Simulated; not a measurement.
# TiCs2Cl6, PBE: a self-consistent calculation at fixed positions

Program: an electronic-structure code (development build), plane waves with its own PAW datasets. The cell is strained, with displaced atoms. It was generated, and needn't be a real material.

## Input

Lengths are in Å, energies in eV and positions fractional. Keys for the starting density, mixing and convergence are left out.

```yaml
crystal:
  lattice:
    - [-0.024185, 5.116199, 5.072431]
    - [4.999453, -0.028652, 5.076898]
    - [4.987947, 5.10916, -0.017146]
  atoms:
    - { symbol: Ti, position: [0.010157, 0.002587, 0.988859] }
    - { symbol: Cs, position: [0.225179, 0.264916, 0.26435] }
    - { symbol: Cs, position: [0.73981, 0.744321, 0.754734] }
    - { symbol: Cl, position: [0.784318, 0.228998, 0.221499] }
    - { symbol: Cl, position: [0.211082, 0.777193, 0.215189] }
    - { symbol: Cl, position: [0.22655, 0.777798, 0.74634] }
    - { symbol: Cl, position: [0.768586, 0.25122, 0.758552] }
    - { symbol: Cl, position: [0.226693, 0.215429, 0.765872] }
    - { symbol: Cl, position: [0.767304, 0.763727, 0.221991] }
kpoints:
  mp_grid: { grid: [3, 3, 3], shift: [0.5, 0.5, 0.0] }
magnetization:
  spin_polarized: false
scf:
  occupations: { method: fermi_dirac }
  lower_state_search: "off"
hamiltonian:
  pseudopotentials: { kind: paw }
  xc: pbe
basis:
  ecutwfc: 420
```

## Result

- Free energy: -20334.4291 eV per cell, -2259.3810 eV per atom (its zero depends on the PAW datasets)
- Energy extrapolated to zero smearing: -20334.4291 eV per cell
- Valence electrons: 72
- k-points at the start of the run: 14
- Spin: not polarised

Electrons near each atom are the smooth valence density's integral over a sphere (radii in Å: Ti 1.40, Cs 1.40, Cl 1.28). The spheres may overlap, only waves up to 11 Å⁻¹ are summed, and the values aren't ionic charges.

| Atom | Electrons |
|---|---|
| Ti 1 | 11.30 |
| Cs 2 | 6.70 |
| Cs 3 | 6.69 |
| Cl 4 | 6.26 |
| Cl 5 | 6.29 |
| Cl 6 | 6.24 |
| Cl 7 | 6.23 |
| Cl 8 | 6.30 |
| Cl 9 | 6.22 |

Long-wave Fourier components of the smooth valence density, as the integral over the cell of the density times exp(-iG·r), in electrons:

| h k l | d, Å | Re | Im |
|---|---|---|---|
| 0 1 0 | 5.873 | 13.8 | -0.13 |
| 1 0 0 | 5.866 | 16.4 | -0.35 |
| 0 0 1 | 5.855 | 13.8 | 1.02 |
| 1 1 1 | 5.829 | 15.7 | 0.46 |
| 1 0 1 | 5.127 | 9.59 | -0.70 |
| 1 1 0 | 5.083 | 9.39 | -3.54 |
| 0 1 1 | 5.006 | 9.30 | 1.75 |
| 0 1 -1 | 3.617 | 8.11 | -0.28 |
| 2 1 1 | 3.602 | 8.58 | -1.61 |
| 1 -1 0 | 3.594 | 8.24 | -0.86 |
| 1 0 -1 | 3.571 | 7.90 | 1.40 |
| 1 1 2 | 3.569 | 8.12 | -0.85 |
| 1 2 1 | 3.562 | 7.97 | -2.34 |
| 1 -1 1 | 3.091 | 8.05 | -0.38 |

This state isn't known to be the ground state.
